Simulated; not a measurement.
# Sm2Os4, a composed functional: a self-consistent calculation at fixed positions

Program: an electronic-structure code (development build), plane waves with its own PAW datasets. The cell is a known structure type with other elements put in, at an estimated volume. It was generated, and needn't be a real material.

## Input

Lengths are in Å, energies in eV and positions fractional. Keys for the starting density, mixing and convergence are left out.

```yaml
crystal:
  lattice:
    - [0.0, 3.761661, 3.761661]
    - [3.761661, 0.0, 3.761661]
    - [3.761661, 3.761661, 0.0]
  atoms:
    - { symbol: Sm, position: [0.0, 0.0, 0.0] }
    - { symbol: Sm, position: [0.25, 0.25, 0.25] }
    - { symbol: Os, position: [0.625, 0.625, 0.625] }
    - { symbol: Os, position: [0.125, 0.625, 0.625] }
    - { symbol: Os, position: [0.625, 0.625, 0.125] }
    - { symbol: Os, position: [0.625, 0.125, 0.625] }
kpoints:
  mp_grid: { grid: [4, 4, 4], shift: [0.0, 0.0, 0.0] }
magnetization:
  spin_polarized: false
scf:
  occupations: { method: cold, width: 0.0398 }
hamiltonian:
  pseudopotentials: { kind: paw }
  xc: { exchange: r2scan, correlation: pbesol }
basis:
  ecutwfc: 500
```

## Result

- Free energy: -62170.8110 eV per cell, -10361.8018 eV per atom (its zero depends on the PAW datasets)
- Energy extrapolated to zero smearing: -62170.8110 eV per cell
- Valence electrons: 96
- k-points at the start of the run: 36 (the crystal's symmetry wasn't imposed)
- Spin: not polarised

Electrons near each atom are the smooth valence density's integral over a sphere (radii in Å: Sm 1.40, Os 1.40). The spheres may overlap, only waves up to 11 Å⁻¹ are summed, and the values aren't ionic charges.

| Atom | Electrons |
|---|---|
| Sm 1 | 13.89 |
| Sm 2 | 13.89 |
| Os 3 | 15.08 |
| Os 4 | 15.08 |
| Os 5 | 15.08 |
| Os 6 | 15.08 |

Long-wave Fourier components of the smooth valence density, as the integral over the cell of the density times exp(-iG·r), in electrons:

| h k l | d, Å | Re | Im |
|---|---|---|---|
| 0 1 0 | 4.344 | -5.51 | 5.51 |
| 1 0 0 | 4.344 | -5.52 | 5.52 |
| 1 1 1 | 4.344 | -5.51 | -5.51 |
| 0 0 1 | 4.344 | -5.52 | 5.52 |
| 1 1 2 | 2.660 | 15.0 | 0.00 |
| 1 -1 0 | 2.660 | 15.0 | 0.00 |
| 0 1 -1 | 2.660 | 15.0 | 0.00 |
| 1 0 -1 | 2.660 | 15.0 | 0.00 |
| 1 2 1 | 2.660 | 15.1 | 0.00 |
| 2 1 1 | 2.660 | 15.0 | 0.00 |
| 0 1 2 | 2.268 | 15.2 | 15.2 |
| 0 2 1 | 2.268 | 15.2 | 15.2 |
| 1 0 2 | 2.268 | 15.2 | 15.2 |
| 1 2 2 | 2.268 | 15.2 | -15.2 |

This state isn't known to be the ground state. Spin polarisation was switched off, and a magnetic state may lie much lower.
